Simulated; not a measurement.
# N4H8MnCl2, PBE: a self-consistent calculation at fixed positions

Program: an electronic-structure code (development build), plane waves with its own PAW datasets. The cell is strained, with displaced atoms. It was generated, and needn't be a real material.

## Input

Lengths are in Å, energies in eV and positions fractional. Keys for the starting density, mixing and convergence are left out.

```yaml
crystal:
  lattice:
    - [4.419513, 4.131235, -0.038427]
    - [4.431649, -4.144993, -0.043075]
    - [1.154663, -0.004136, -4.117531]
  atoms:
    - { symbol: "N", position: [0.243743, 0.846946, 0.617134] }
    - { symbol: "N", position: [0.146479, 0.748213, 0.397387] }
    - { symbol: "N", position: [0.747554, 0.14794, 0.392716] }
    - { symbol: "N", position: [0.851847, 0.251629, 0.608818] }
    - { symbol: H, position: [0.326689, 0.989837, 0.486063] }
    - { symbol: H, position: [0.014823, 0.668613, 0.520259] }
    - { symbol: H, position: [0.688314, 0.007492, 0.529574] }
    - { symbol: H, position: [0.987005, 0.330253, 0.476093] }
    - { symbol: Mn, position: [0.002519, 0.993743, 0.000372] }
    - { symbol: Cl, position: [0.276574, 0.27713, 0.011831] }
    - { symbol: Cl, position: [0.705996, 0.712854, 0.014295] }
    - { symbol: H, position: [0.36497, 0.72173, 0.701185] }
    - { symbol: H, position: [0.268844, 0.634223, 0.312889] }
    - { symbol: H, position: [0.640778, 0.257832, 0.298872] }
    - { symbol: H, position: [0.729044, 0.373493, 0.717831] }
kpoints:
  mp_grid: { grid: [3, 3, 5], shift: [0.5, 0.0, 0.5] }
magnetization:
  spin_polarized: false
scf:
  occupations: { method: fermi_dirac }
  lower_state_search: "off"
hamiltonian:
  pseudopotentials: { kind: paw }
  xc: pbe
basis:
  ecutwfc: 420
```

## Result

- Free energy: -7723.4313 eV per cell, -514.8954 eV per atom (its zero depends on the PAW datasets)
- Energy extrapolated to zero smearing: -7723.3008 eV per cell
- Valence electrons: 57
- k-points at the start of the run: 23
- Spin: not polarised

Electrons near each atom are the smooth valence density's integral over a sphere (radii in Å: N 1.02, H 0.66, Mn 1.40, Cl 1.28). The spheres may overlap, only waves up to 11 Å⁻¹ are summed, and the values aren't ionic charges.

| Atom | Electrons |
|---|---|
| N 1 | 5.41 |
| N 2 | 5.52 |
| N 3 | 5.51 |
| N 4 | 5.37 |
| H 5 | 0.94 |
| H 6 | 1.08 |
| H 7 | 1.05 |
| H 8 | 1.03 |
| Mn 9 | 14.17 |
| Cl 10 | 6.21 |
| Cl 11 | 6.20 |
| H 12 | 0.85 |
| H 13 | 0.92 |
| H 14 | 1.03 |
| H 15 | 0.80 |

Long-wave Fourier components of the smooth valence density, as its integral over the cell times exp(-iG·r), in electrons:

| h k l | d, Å | Re | Im |
|---|---|---|---|
| 0 1 0 | 5.938 | 15.8 | 0.56 |
| 1 0 0 | 5.922 | 16.1 | -0.28 |
| 1 1 0 | 4.250 | 17.4 | -0.13 |
| 1 -1 0 | 4.138 | 5.63 | -0.44 |
| 0 0 1 | 4.107 | 5.98 | -0.44 |
| 0 1 1 | 3.737 | 6.43 | 0.40 |
| 1 0 1 | 3.729 | 6.36 | -0.06 |
| 1 1 1 | 3.477 | 1.34 | 0.13 |
| 0 1 -1 | 3.105 | 5.50 | 0.19 |
| 1 0 -1 | 3.105 | 4.51 | -0.50 |
| 0 2 0 | 2.969 | -5.52 | 0.18 |
| 2 0 0 | 2.961 | -5.27 | -1.37 |
| 1 -1 -1 | 2.917 | 26.3 | 0.20 |
| 1 -1 1 | 2.913 | 26.7 | -1.19 |

This state isn't known to be the ground state.
